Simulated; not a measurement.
# PdRh2Ga4, PBE with spin-orbit coupling: a self-consistent calculation at fixed positions

Program: an electronic-structure code (development build), plane waves with its own PAW datasets. The cell is a known structure type with other elements put in, at an estimated volume. It was generated, and needn't be a real material.

## Input

Lengths are in Å, energies in eV and positions fractional. Keys for the starting density, mixing and convergence are left out.

```yaml
crystal:
  lattice:
    - [0.0, 3.42831041, 0.0]
    - [5.90200076, 0.0, 0.0]
    - [-2.75190213, 1.7141552, -5.09005193]
  atoms:
    - { symbol: Pd, position: [0.0, 0.0, 0.0], spin: 1, spin_axis: [-0.456, 0.28404, -0.84344] }
    - { symbol: Rh, position: [0.266, 0.712, 0.468], spin: 1, spin_axis: [-0.456, 0.28404, -0.84344] }
    - { symbol: Rh, position: [0.734, 0.288, 0.532], spin: 1, spin_axis: [-0.456, 0.28404, -0.84344] }
    - { symbol: Ga, position: [0.366, 0.981, 0.268] }
    - { symbol: Ga, position: [0.634, 0.019, 0.732] }
    - { symbol: Ga, position: [0.882, 0.455, 0.236] }
    - { symbol: Ga, position: [0.118, 0.545, 0.764] }
kpoints:
  mp_grid: { grid: [6, 4, 4], shift: [0.5, 0.5, 0.0] }
magnetization:
  noncollinear: true
  spin_orbit: true
scf:
  occupations: { method: fermi_dirac }
hamiltonian:
  pseudopotentials: { kind: paw_fr }
  xc: pbe
basis:
  ecutwfc: 420
```

## Result

- Free energy: -34916.0101 eV per cell, -4988.0014 eV per atom (its zero depends on the PAW datasets)
- Energy extrapolated to zero smearing: -34915.9698 eV per cell
- Valence electrons: 104
- k-points at the start of the run: 48
- Spin: spinor wavefunctions, with every site's spin moment under 0.01 μB

Electrons near each atom are the smooth valence density's integral over a sphere (radii in Å: Pd 1.40, Rh 1.40, Ga 1.40). The spheres may overlap, only waves up to 11 Å⁻¹ are summed, and the values aren't ionic charges.

| Atom | Electrons |
|---|---|
| Pd 1 | 17.97 |
| Rh 2 | 16.86 |
| Rh 3 | 16.86 |
| Ga 4 | 12.63 |
| Ga 5 | 12.63 |
| Ga 6 | 12.70 |
| Ga 7 | 12.70 |

Long-wave Fourier components of the smooth valence density, as its integral over the cell times exp(-iG·r), in electrons:

| h k l | d, Å | Re | Im |
|---|---|---|---|
| 0 1 0 | 5.192 | 9.27 | 0.00 |
| 0 0 1 | 5.090 | -13.4 | 0.00 |
| 0 1 -1 | 5.019 | 15.5 | 0.00 |
| 1 0 0 | 3.249 | 11.3 | 0.00 |
| 1 0 1 | 3.249 | 11.3 | 0.00 |
| 0 1 1 | 2.992 | 14.4 | 0.00 |
| 1 1 0 | 2.964 | 13.0 | 0.00 |
| 1 -1 1 | 2.964 | 13.0 | 0.00 |
| 0 2 -1 | 2.949 | 17.4 | 0.00 |
| 0 1 -2 | 2.893 | 15.7 | 0.00 |
| 0 2 0 | 2.596 | 23.8 | 0.00 |
| 1 -1 0 | 2.583 | -34.6 | 0.00 |
| 1 1 1 | 2.583 | -34.6 | 0.00 |
| 0 0 2 | 2.545 | -5.43 | 0.00 |

This state isn't known to be the ground state.
